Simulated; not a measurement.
# B2Re6, PBE: a self-consistent calculation at fixed positions

Program: an electronic-structure code (development build), plane waves with its own PAW datasets. The cell is disordered. It was generated, and needn't be a real material.

## Input

Lengths are in Å, energies in eV and positions fractional. Keys for the starting density, mixing and convergence are left out.

```yaml
crystal:
  lattice:
    - [4.367035, 0.276569, 0.58951]
    - [0.091345, 4.147053, -0.148902]
    - [-0.412161, 0.084375, 5.646307]
  atoms:
    - { symbol: B, position: [0.282811, 0.019344, 0.775434] }
    - { symbol: B, position: [0.536457, 0.295285, 0.82551] }
    - { symbol: Re, position: [0.862596, 0.932668, 0.942732] }
    - { symbol: Re, position: [0.667847, 0.459336, 0.152437] }
    - { symbol: Re, position: [0.432297, 0.620451, 0.553544] }
    - { symbol: Re, position: [0.346714, 0.994155, 0.145613] }
    - { symbol: Re, position: [0.953278, 0.351217, 0.636687] }
    - { symbol: Re, position: [0.911978, 0.848562, 0.401476] }
kpoints:
  mp_grid: { grid: [4, 4, 3], shift: [0.5, 0.5, 0.0] }
magnetization:
  spin_polarized: false
scf:
  occupations: { method: fermi_dirac }
  lower_state_search: "off"
hamiltonian:
  pseudopotentials: { kind: paw }
  xc: pbe
basis:
  ecutwfc: 420
```

## Result

- Free energy: -65512.4013 eV per cell, -8189.0502 eV per atom (its zero depends on the PAW datasets)
- Energy extrapolated to zero smearing: -65512.3114 eV per cell
- Valence electrons: 96
- k-points at the start of the run: 24
- Spin: not polarised

Electrons near each atom are the smooth valence density's integral over a sphere (radii in Å: B 1.15, Re 1.40). The spheres may overlap, only waves up to 11 Å⁻¹ are summed, and the values aren't ionic charges.

| Atom | Electrons |
|---|---|
| B 1 | 3.61 |
| B 2 | 3.67 |
| Re 3 | 14.53 |
| Re 4 | 14.44 |
| Re 5 | 14.37 |
| Re 6 | 14.32 |
| Re 7 | 14.43 |
| Re 8 | 14.41 |

Long-wave Fourier components of the smooth valence density, as its integral over the cell times exp(-iG·r), in electrons:

| h k l | d, Å | Re | Im |
|---|---|---|---|
| 0 0 1 | 5.649 | -2.12 | -4.86 |
| 1 0 0 | 4.392 | 2.85 | 11.9 |
| 0 1 0 | 4.136 | 3.61 | 7.41 |
| 1 0 1 | 3.580 | -4.02 | 12.5 |
| 0 1 -1 | 3.382 | 7.36 | -0.35 |
| 1 0 -1 | 3.365 | -6.66 | -3.22 |
| 0 1 1 | 3.294 | 20.2 | -10.7 |
| 1 1 0 | 3.141 | 10.0 | -7.60 |
| 1 -1 0 | 2.896 | 8.41 | -4.28 |
| 0 0 2 | 2.824 | 6.79 | -13.4 |
| 1 1 1 | 2.775 | -3.87 | 0.96 |
| 1 1 -1 | 2.717 | -1.47 | 0.92 |
| 1 -1 1 | 2.644 | -15.6 | -15.2 |
| 1 -1 -1 | 2.515 | 15.3 | -8.13 |

This state isn't known to be the ground state.
